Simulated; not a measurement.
# Cr2P2, PBEsol +U: a self-consistent calculation at fixed positions

Program: an electronic-structure code (development build), plane waves with its own PAW datasets. The cell is a known structure type with other elements put in, at an estimated volume. It was generated, and needn't be a real material.

## Input

Lengths are in Å, energies in eV and positions fractional. Keys for the starting density, mixing and convergence are left out.

```yaml
crystal:
  lattice:
    - [4.95193668, 2.47596834, 2.47596834]
    - [2.47596834, 4.95193668, 2.47596834]
    - [2.47596834, 2.47596834, 4.95193668]
  atoms:
    - { symbol: Cr, position: [0.0, 0.0, 0.0], spin: 3.0 }
    - { symbol: Cr, position: [0.5, 0.5, 0.5], spin: 3.0 }
    - { symbol: P, position: [0.25, 0.25, 0.25] }
    - { symbol: P, position: [0.75, 0.75, 0.75] }
kpoints:
  mp_grid: { grid: [6, 6, 6], shift: [0.0, 0.0, 0.0] }
magnetization:
  spin_polarized: true
scf:
  occupations: { method: fermi_dirac, width: 0.0369 }
hamiltonian:
  pseudopotentials: { kind: paw }
  xc: pbesol
  hubbard:
    projectors: all-electron-ortho-atomic
    sites: [{ species: Cr, l: d, u_eff: 2.1 }]
basis:
  ecutwfc: 420
```

## Result

- Free energy: -8176.1522 eV per cell, -2044.0380 eV per atom (its zero depends on the PAW datasets)
- Energy extrapolated to zero smearing: -8176.1481 eV per cell
- Valence electrons: 38
- k-points at the start of the run: 32
- Spin: collinear
- Total spin moment of the cell: about 6.0 μB

Electrons near each atom are the smooth valence density's integral over a sphere (radii in Å: Cr 1.40, P 1.39). The spheres may overlap, only waves up to 11 Å⁻¹ are summed, and the values aren't ionic charges. The spin moments are the program's own, from other spheres that don't overlap.

| Atom | Electrons | Spin moment, μB |
|---|---|---|
| Cr 1 | 13.39 | 2.97 |
| Cr 2 | 13.39 | 2.97 |
| P 3 | 4.74 | -0.23 |
| P 4 | 4.74 | -0.23 |

Long-wave Fourier components of the smooth valence density, as the integral over the cell of the density times exp(-iG·r), in electrons:

| h k l | d, Å | Re | Im |
|---|---|---|---|
| 0 1 1 | 2.859 | 14.9 | 0.00 |
| 1 0 1 | 2.859 | 14.9 | 0.00 |
| 1 1 0 | 2.859 | 14.9 | 0.00 |
| 2 2 2 | 2.859 | 14.9 | 0.00 |
| 1 1 2 | 2.476 | 18.3 | 0.00 |
| 2 1 1 | 2.476 | 18.3 | 0.00 |
| 1 2 1 | 2.476 | 18.3 | 0.00 |
| 1 0 -1 | 1.751 | 11.4 | 0.00 |
| 2 3 3 | 1.751 | 11.4 | 0.00 |
| 3 2 3 | 1.751 | 11.4 | 0.00 |
| 0 1 -1 | 1.751 | 11.4 | 0.00 |
| 1 -1 0 | 1.751 | 11.4 | 0.00 |
| 3 3 2 | 1.751 | 11.4 | 0.00 |
| 0 0 2 | 1.493 | 9.36 | 0.00 |

This state isn't known to be the ground state.
